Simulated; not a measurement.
# Mo4, r2SCAN: a self-consistent calculation at fixed positions

Program: an electronic-structure code (development build), plane waves with its own PAW datasets. The cell is disordered. It was generated, and needn't be a real material.

## Input

Lengths are in Å, energies in eV and positions fractional. Keys for the starting density, mixing and convergence are left out.

```yaml
crystal:
  lattice:
    - [4.611227, -0.115882, -0.014817]
    - [-0.418758, 4.015852, -0.084486]
    - [0.188399, -0.184996, 3.958319]
  atoms:
    - { symbol: Mo, position: [0.878928, 0.171795, 0.095494] }
    - { symbol: Mo, position: [0.489148, 0.061293, 0.608123] }
    - { symbol: Mo, position: [0.411392, 0.513285, 0.170123] }
    - { symbol: Mo, position: [0.95411, 0.724773, 0.539984] }
kpoints:
  mp_grid: { grid: [4, 5, 5], shift: [0.5, 0.5, 0.5] }
magnetization:
  spin_polarized: false
scf:
  occupations: { method: fermi_dirac, width: 0.013 }
  lower_state_search: "off"
hamiltonian:
  pseudopotentials: { kind: paw }
  xc: r2scan
basis:
  ecutwfc: 500
```

## Result

- Free energy: -19866.3842 eV per cell, -4966.5960 eV per atom (its zero depends on the PAW datasets)
- Energy extrapolated to zero smearing: -19866.3827 eV per cell
- Valence electrons: 56
- k-points at the start of the run: 50
- Spin: not polarised

Electrons near each atom are the smooth valence density's integral over a sphere (radii in Å: Mo 1.40). The spheres may overlap, only waves up to 11 Å⁻¹ are summed, and the values aren't ionic charges.

| Atom | Electrons |
|---|---|
| Mo 1 | 12.78 |
| Mo 2 | 12.79 |
| Mo 3 | 12.69 |
| Mo 4 | 12.70 |

Long-wave Fourier components of the smooth valence density, as its integral over the cell times exp(-iG·r), in electrons:

| h k l | d, Å | Re | Im |
|---|---|---|---|
| 1 0 0 | 4.571 | -1.75 | 4.03 |
| 0 1 0 | 3.996 | 2.45 | -1.87 |
| 0 0 1 | 3.954 | -4.36 | -5.59 |
| 1 -1 0 | 3.216 | -1.93 | 1.09 |
| 1 0 1 | 3.046 | -0.45 | 0.30 |
| 1 0 -1 | 2.938 | 1.06 | 1.10 |
| 0 1 -1 | 2.910 | -1.68 | -18.8 |
| 1 1 0 | 2.837 | 3.34 | 9.92 |
| 0 1 1 | 2.721 | -7.57 | -1.40 |
| 1 -1 1 | 2.598 | 15.1 | 8.39 |
| 1 -1 -1 | 2.403 | -4.92 | 20.1 |
| 1 1 -1 | 2.333 | 14.3 | 4.82 |
| 2 0 0 | 2.286 | 12.4 | 13.8 |
| 1 1 1 | 2.278 | 11.6 | -17.0 |

This state isn't known to be the ground state.
